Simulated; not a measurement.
# TmGe3, r2SCAN: a self-consistent calculation at fixed positions

Program: an electronic-structure code (development build), plane waves with its own PAW datasets. The cell is a known structure type with other elements put in, then strained and with its atoms displaced. It was generated, and needn't be a real material.

## Input

Lengths are in Å, energies in eV and positions fractional. Keys for the starting density, mixing and convergence are left out.

```yaml
crystal:
  lattice:
    - [4.12511, -0.018738, -0.012495]
    - [-0.018738, 4.138336, -0.020351]
    - [-0.012495, -0.020351, 4.136035]
  atoms:
    - { symbol: Tm, position: [0.952512, 0.986479, 0.968041] }
    - { symbol: Ge, position: [0.004117, 0.563539, 0.503986] }
    - { symbol: Ge, position: [0.517039, 0.908217, 0.560345] }
    - { symbol: Ge, position: [0.480044, 0.474003, 0.055488] }
kpoints:
  mp_grid: { grid: [5, 4, 4], shift: [0.5, 0.0, 0.5] }
magnetization:
  spin_polarized: false
scf:
  occupations: { method: fermi_dirac, width: 0.1164 }
  lower_state_search: standard
hamiltonian:
  pseudopotentials: { kind: paw }
  xc: r2scan
basis:
  ecutwfc: 500
```

## Result

- Free energy: -25830.9865 eV per cell, -6457.7466 eV per atom (its zero depends on the PAW datasets)
- Energy extrapolated to zero smearing: -25830.8337 eV per cell
- Valence electrons: 65
- k-points at the start of the run: 40
- Spin: not polarised

Electrons near each atom are the smooth valence density's integral over a sphere (radii in Å: Tm 1.40, Ge 1.40). The spheres may overlap, only waves up to 11 Å⁻¹ are summed, and the values aren't ionic charges.

| Atom | Electrons |
|---|---|
| Tm 1 | 21.20 |
| Ge 2 | 13.16 |
| Ge 3 | 13.20 |
| Ge 4 | 12.96 |

Long-wave Fourier components of the smooth valence density, as the integral over the cell of the density times exp(-iG·r), in electrons:

| h k l | d, Å | Re | Im |
|---|---|---|---|
| 0 1 0 | 4.138 | 6.32 | 10.2 |
| 0 0 1 | 4.136 | 6.91 | 4.35 |
| 1 0 0 | 4.125 | 6.50 | 4.96 |
| 0 1 -1 | 2.940 | 10.5 | -17.8 |
| 1 -1 0 | 2.935 | 8.41 | 5.48 |
| 1 0 -1 | 2.930 | 6.62 | -0.28 |
| 1 0 1 | 2.912 | 3.15 | 5.61 |
| 0 1 1 | 2.911 | 4.79 | 0.40 |
| 1 1 0 | 2.908 | 6.24 | 8.19 |
| 1 -1 1 | 2.396 | 32.1 | -2.15 |
| 1 1 -1 | 2.392 | 33.3 | 10.5 |
| 1 -1 -1 | 2.390 | 37.2 | 3.45 |
| 1 1 1 | 2.366 | 35.1 | 4.02 |
| 0 2 0 | 2.069 | 27.0 | 5.97 |

This state isn't known to be the ground state. Spin polarisation was switched off, and a magnetic state may lie much lower.
